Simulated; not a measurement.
# PbNiF5, a composed functional: a self-consistent calculation at fixed positions

Program: an electronic-structure code (development build), plane waves with its own PAW datasets. The cell is a crystal's, with a point defect. It was generated, and needn't be a real material.

## Input

Lengths are in Å, energies in eV and positions fractional. Keys for the starting density, mixing and convergence are left out.

```yaml
crystal:
  lattice:
    - [2.525367, 4.529026, 0.007364]
    - [-2.591413, 4.567158, -0.071837]
    - [0.092957, -3.0654, 4.754762]
  atoms:
    - { symbol: Pb, position: [0.497092, 0.502103, 0.497746] }
    - { symbol: Ni, position: [0.007995, 0.998888, 0.001311] }
    - { symbol: F, position: [0.245538, 0.618664, 0.763287] }
    - { symbol: F, position: [0.623562, 0.906795, 0.757177] }
    - { symbol: F, position: [0.748974, 0.39178, 0.238025] }
    - { symbol: F, position: [0.102461, 0.76889, 0.244668] }
    - { symbol: F, position: [0.375873, 0.098627, 0.239606] }
kpoints:
  mp_grid: { grid: [4, 4, 4], shift: [0.5, 0.5, 0.5] }
magnetization:
  spin_polarized: false
scf:
  occupations: { method: fermi_dirac }
  lower_state_search: "off"
hamiltonian:
  pseudopotentials: { kind: paw }
  xc: { exchange: r2scan, correlation: pbe }
basis:
  ecutwfc: 500
```

## Result

- Free energy: -21811.0512 eV per cell, -3115.8645 eV per atom (its zero depends on the PAW datasets)
- Energy extrapolated to zero smearing: -21810.9918 eV per cell
- Valence electrons: 67
- k-points at the start of the run: 32
- Spin: not polarised

Electrons near each atom are the smooth valence density's integral over a sphere (radii in Å: Pb 1.40, Ni 1.38, F 0.96). The spheres may overlap, only waves up to 11 Å⁻¹ are summed, and the values aren't ionic charges.

| Atom | Electrons |
|---|---|
| Pb 1 | 12.08 |
| Ni 2 | 17.66 |
| F 3 | 6.75 |
| F 4 | 6.73 |
| F 5 | 6.74 |
| F 6 | 6.75 |
| F 7 | 6.74 |

Long-wave Fourier components of the smooth valence density, as its integral over the cell times exp(-iG·r), in electrons:

| h k l | d, Å | Re | Im |
|---|---|---|---|
| 0 0 1 | 4.731 | 7.25 | -6.73 |
| 1 1 -1 | 4.348 | 12.8 | 3.93 |
| 1 0 0 | 4.253 | 1.63 | -4.66 |
| 0 1 0 | 4.237 | 7.06 | 6.61 |
| 0 1 -1 | 3.850 | 32.4 | 0.57 |
| 1 1 0 | 3.805 | 23.7 | 3.88 |
| 1 0 -1 | 3.726 | 23.1 | 3.83 |
| 1 1 -2 | 2.816 | 21.1 | -4.42 |
| 1 0 1 | 2.796 | 19.5 | -4.95 |
| 0 1 1 | 2.739 | 12.0 | -0.13 |
| 1 2 -1 | 2.624 | 7.98 | -3.27 |
| 2 1 -1 | 2.592 | 4.57 | 4.11 |
| 1 -1 0 | 2.557 | 7.75 | -5.29 |
| 0 1 -2 | 2.436 | 6.11 | -4.27 |

This state isn't known to be the ground state.
